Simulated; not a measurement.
# Lu8Si8Au7Cu, PBE: a self-consistent calculation at fixed positions

Program: an electronic-structure code (development build), plane waves with its own PAW datasets. The cell is a crystal's, with a point defect. It was generated, and needn't be a real material.

## Input

Lengths are in Å, energies in eV and positions fractional. Keys for the starting density, mixing and convergence are left out.

```yaml
crystal:
  lattice:
    - [6.449437, 3.76574, -0.044594]
    - [-4.211641, 7.379089, -0.059576]
    - [2.159401, 3.662836, 7.172703]
  atoms:
    - { symbol: Lu, position: [0.999142, 0.995182, 0.007428] }
    - { symbol: Lu, position: [0.013287, 0.499794, 0.000282] }
    - { symbol: Lu, position: [0.496357, 0.751586, 0.998784] }
    - { symbol: Lu, position: [0.509055, 0.23803, 0.995486] }
    - { symbol: Lu, position: [0.242639, 0.613669, 0.504753] }
    - { symbol: Lu, position: [0.248986, 0.128576, 0.506106] }
    - { symbol: Lu, position: [0.74845, 0.882379, 0.491935] }
    - { symbol: Lu, position: [0.750191, 0.374036, 0.498585] }
    - { symbol: Si, position: [0.014932, 0.166703, 0.305191] }
    - { symbol: Si, position: [0.026068, 0.682348, 0.288002] }
    - { symbol: Si, position: [0.531543, 0.926612, 0.286665] }
    - { symbol: Si, position: [0.517156, 0.431199, 0.29345] }
    - { symbol: Si, position: [0.321254, 0.32241, 0.697201] }
    - { symbol: Si, position: [0.325101, 0.827803, 0.701094] }
    - { symbol: Si, position: [0.809663, 0.084781, 0.698553] }
    - { symbol: Si, position: [0.802938, 0.567865, 0.708671] }
    - { symbol: Au, position: [0.227458, 0.436309, 0.21059] }
    - { symbol: Au, position: [0.213766, 0.935314, 0.236942] }
    - { symbol: Au, position: [0.723955, 0.186343, 0.216997] }
    - { symbol: Au, position: [0.715272, 0.693389, 0.219545] }
    - { symbol: Cu, position: [0.440531, 0.555835, 0.77902] }
    - { symbol: Au, position: [0.430427, 0.057599, 0.790263] }
    - { symbol: Au, position: [0.946124, 0.303213, 0.785783] }
    - { symbol: Au, position: [0.943475, 0.805926, 0.78112] }
kpoints:
  mp_grid: { grid: [3, 3, 3], shift: [0.5, 0.0, 0.5] }
magnetization:
  spin_polarized: false
scf:
  occupations: { method: fermi_dirac, width: 0.0203 }
  lower_state_search: "off"
hamiltonian:
  pseudopotentials: { kind: paw }
  xc: pbe
basis:
  ecutwfc: 420
```

## Result

- Free energy: -221633.1648 eV per cell, -9234.7152 eV per atom (its zero depends on the PAW datasets)
- Energy extrapolated to zero smearing: -221633.1608 eV per cell
- Valence electrons: 384
- k-points at the start of the run: 14
- Spin: not polarised

Electrons near each atom are the smooth valence density's integral over a sphere (radii in Å: Lu 1.40, Si 1.40, Au 1.40, Cu 1.40). The spheres may overlap, only waves up to 11 Å⁻¹ are summed, and the values aren't ionic charges.

| Atom | Electrons |
|---|---|
| Lu 1 | 22.90 |
| Lu 2 | 22.86 |
| Lu 3 | 22.85 |
| Lu 4 | 22.89 |
| Lu 5 | 22.94 |
| Lu 6 | 22.95 |
| Lu 7 | 22.98 |
| Lu 8 | 22.96 |
| Si 9 | 3.53 |
| Si 10 | 3.49 |
| Si 11 | 3.57 |
| Si 12 | 3.48 |
| Si 13 | 3.54 |
| Si 14 | 3.43 |
| Si 15 | 3.48 |
| Si 16 | 3.39 |
| Au 17 | 18.07 |
| Au 18 | 18.13 |
| Au 19 | 18.10 |
| Au 20 | 18.11 |
| Cu 21 | 18.63 |
| Au 22 | 18.14 |
| Au 23 | 18.10 |
| Au 24 | 18.01 |

Long-wave Fourier components of the smooth valence density, as the integral over the cell of the density times exp(-iG·r), in electrons:

| h k l | d, Å | Re | Im |
|---|---|---|---|
| 0 1 0 | 8.180 | 1.87 | -1.55 |
| 0 0 1 | 7.209 | 20.0 | 0.19 |
| 1 0 0 | 6.663 | 0.18 | -2.73 |
| 1 0 1 | 6.599 | 3.07 | -2.55 |
| 0 1 1 | 6.322 | 3.09 | -2.22 |
| 1 1 1 | 5.513 | 1.18 | 0.99 |
| 1 -1 0 | 5.480 | 0.09 | 4.98 |
| 1 1 0 | 4.901 | 1.68 | 4.86 |
| 1 -1 1 | 4.827 | -1.85 | 1.10 |
| 0 1 -1 | 4.803 | -1.08 | 5.44 |
| 0 2 0 | 4.090 | 3.75 | -2.03 |
| 1 0 -1 | 4.063 | -6.10 | 2.39 |
| 0 2 1 | 4.059 | 1.66 | -2.56 |
| 1 0 2 | 4.020 | -0.08 | -1.84 |

This state isn't known to be the ground state.
